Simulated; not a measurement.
# LaB2Os2, PBE: a self-consistent calculation at fixed positions

Program: an electronic-structure code (development build), plane waves with its own PAW datasets. The cell is a known structure type with other elements put in, then strained and with its atoms displaced. It was generated, and needn't be a real material.

## Input

Lengths are in Å, energies in eV and positions fractional. Keys for the starting density, mixing and convergence are left out.

```yaml
crystal:
  lattice:
    - [-0.014399, 3.917659, -0.065693]
    - [3.852676, -0.014399, -0.026244]
    - [1.950311, 2.029659, -4.590422]
  atoms:
    - { symbol: La, position: [0.004521, 0.039079, 0.00263] }
    - { symbol: B, position: [0.391546, 0.374337, 0.285738] }
    - { symbol: B, position: [0.628438, 0.589278, 0.76356] }
    - { symbol: Os, position: [0.784, 0.302175, 0.450216] }
    - { symbol: Os, position: [0.217167, 0.710458, 0.529008] }
kpoints:
  mp_grid: { grid: [5, 5, 4], shift: [0.5, 0.0, 0.5] }
magnetization:
  spin_polarized: false
scf:
  occupations: { method: fermi_dirac }
  lower_state_search: "off"
hamiltonian:
  pseudopotentials: { kind: paw }
  xc: pbe
basis:
  ecutwfc: 420
```

## Result

- Free energy: -29330.4741 eV per cell, -5866.0948 eV per atom (its zero depends on the PAW datasets)
- Energy extrapolated to zero smearing: -29330.4258 eV per cell
- Valence electrons: 49
- k-points at the start of the run: 50
- Spin: not polarised

Electrons near each atom are the smooth valence density's integral over a sphere (radii in Å: La 1.40, B 1.15, Os 1.40). The spheres may overlap, only waves up to 11 Å⁻¹ are summed, and the values aren't ionic charges.

| Atom | Electrons |
|---|---|
| La 1 | 8.59 |
| B 2 | 3.24 |
| B 3 | 2.89 |
| Os 4 | 15.39 |
| Os 5 | 15.37 |

Long-wave Fourier components of the smooth valence density, as its integral over the cell times exp(-iG·r), in electrons:

| h k l | d, Å | Re | Im |
|---|---|---|---|
| 0 0 1 | 4.542 | -17.3 | -1.65 |
| 1 0 1 | 3.641 | 4.11 | 0.29 |
| 0 1 1 | 3.564 | 3.98 | -1.28 |
| 1 0 0 | 3.552 | 7.17 | 0.00 |
| 0 1 0 | 3.529 | -3.67 | -1.37 |
| 1 -1 0 | 2.757 | -10.8 | -0.32 |
| 1 1 1 | 2.736 | -10.4 | -1.62 |
| 1 0 2 | 2.436 | 0.08 | -1.21 |
| 0 1 2 | 2.397 | 6.69 | -0.72 |
| 1 1 2 | 2.379 | 15.4 | 0.60 |
| 1 -1 1 | 2.372 | 15.1 | 1.77 |
| 0 1 -1 | 2.365 | 10.3 | -0.97 |
| 1 0 -1 | 2.357 | -2.31 | 0.45 |
| 1 -1 -1 | 2.342 | 15.2 | 0.20 |

This state isn't known to be the ground state.
